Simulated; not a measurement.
# O3LaV, PBE with spin-orbit coupling: a self-consistent calculation at fixed positions

Program: an electronic-structure code (development build), plane waves with its own PAW datasets. The cell is strained, with displaced atoms. It was generated, and needn't be a real material.

## Input

Lengths are in Å, energies in eV and positions fractional. Keys for the starting density, mixing and convergence are left out.

```yaml
crystal:
  lattice:
    - [3.895884, -0.025285, -0.025279]
    - [-0.025285, 3.971984, 0.029005]
    - [-0.025279, 0.029005, 3.944566]
  atoms:
    - { symbol: O, position: [0.512968, 0.504179, 0.999307] }
    - { symbol: O, position: [0.008037, 0.492741, 0.493812] }
    - { symbol: O, position: [0.495003, 0.994735, 0.49975] }
    - { symbol: La, position: [0.002849, 0.991113, 0.001614] }
    - { symbol: V, position: [0.498044, 0.507368, 0.49814], spin: 2, spin_axis: [0.99996, -0.00649, -0.00649] }
kpoints:
  mp_grid: { grid: [5, 5, 5], shift: [0.0, 0.0, 0.0] }
magnetization:
  noncollinear: true
  spin_orbit: true
scf:
  occupations: { method: methfessel_paxton, width: 0.0235 }
hamiltonian:
  pseudopotentials: { kind: paw_fr }
  xc: pbe
basis:
  ecutwfc: 420
```

## Result

- Free energy: -10876.9983 eV per cell, -2175.3997 eV per atom (its zero depends on the PAW datasets)
- Energy extrapolated to zero smearing: -10876.9984 eV per cell
- Valence electrons: 42
- k-points at the start of the run: 125
- Spin: spinor wavefunctions
- Total spin moment of the cell: about (1.8, 0.0, 0.0) μB

Electrons near each atom are the smooth valence density's integral over a sphere (radii in Å: O 0.95, La 1.40, V 1.40). The spheres may overlap, only waves up to 11 Å⁻¹ are summed, and the values aren't ionic charges. The spin moments are the program's own, under a smooth weight round each atom that overlaps its neighbours', so an atom can show some of a neighbour's spin and they needn't add up to the total.

| Atom | Electrons | Spin moment (x, y, z), μB |
|---|---|---|
| O 1 | 5.72 | 0.18, 0.00, 0.00 |
| O 2 | 5.72 | 0.16, 0.00, 0.00 |
| O 3 | 5.71 | 0.18, 0.00, 0.00 |
| La 4 | 8.10 | 0.07, 0.00, 0.00 |
| V 5 | 13.24 | 1.35, -0.01, -0.01 |

Long-wave Fourier components of the smooth valence density, as the integral over the cell of the density times exp(-iG·r), in electrons:

| h k l | d, Å | Re | Im |
|---|---|---|---|
| 0 1 0 | 3.971 | -9.05 | 0.86 |
| 0 0 1 | 3.944 | -9.05 | -0.36 |
| 1 0 0 | 3.895 | -9.06 | -0.23 |
| 0 1 1 | 2.819 | 7.17 | 0.20 |
| 1 -1 0 | 2.799 | 7.11 | 0.39 |
| 1 0 -1 | 2.789 | 7.12 | 0.87 |
| 0 1 -1 | 2.778 | 7.01 | -0.20 |
| 1 1 0 | 2.763 | 6.97 | -0.85 |
| 1 0 1 | 2.754 | 6.97 | 0.61 |
| 1 -1 -1 | 2.304 | 6.45 | -1.18 |
| 1 1 1 | 2.264 | 6.25 | 0.20 |
| 1 1 -1 | 2.262 | 6.24 | 0.07 |
| 1 -1 1 | 2.262 | 6.27 | -1.04 |
| 0 2 0 | 1.986 | 15.9 | -0.06 |

This state isn't known to be the ground state.
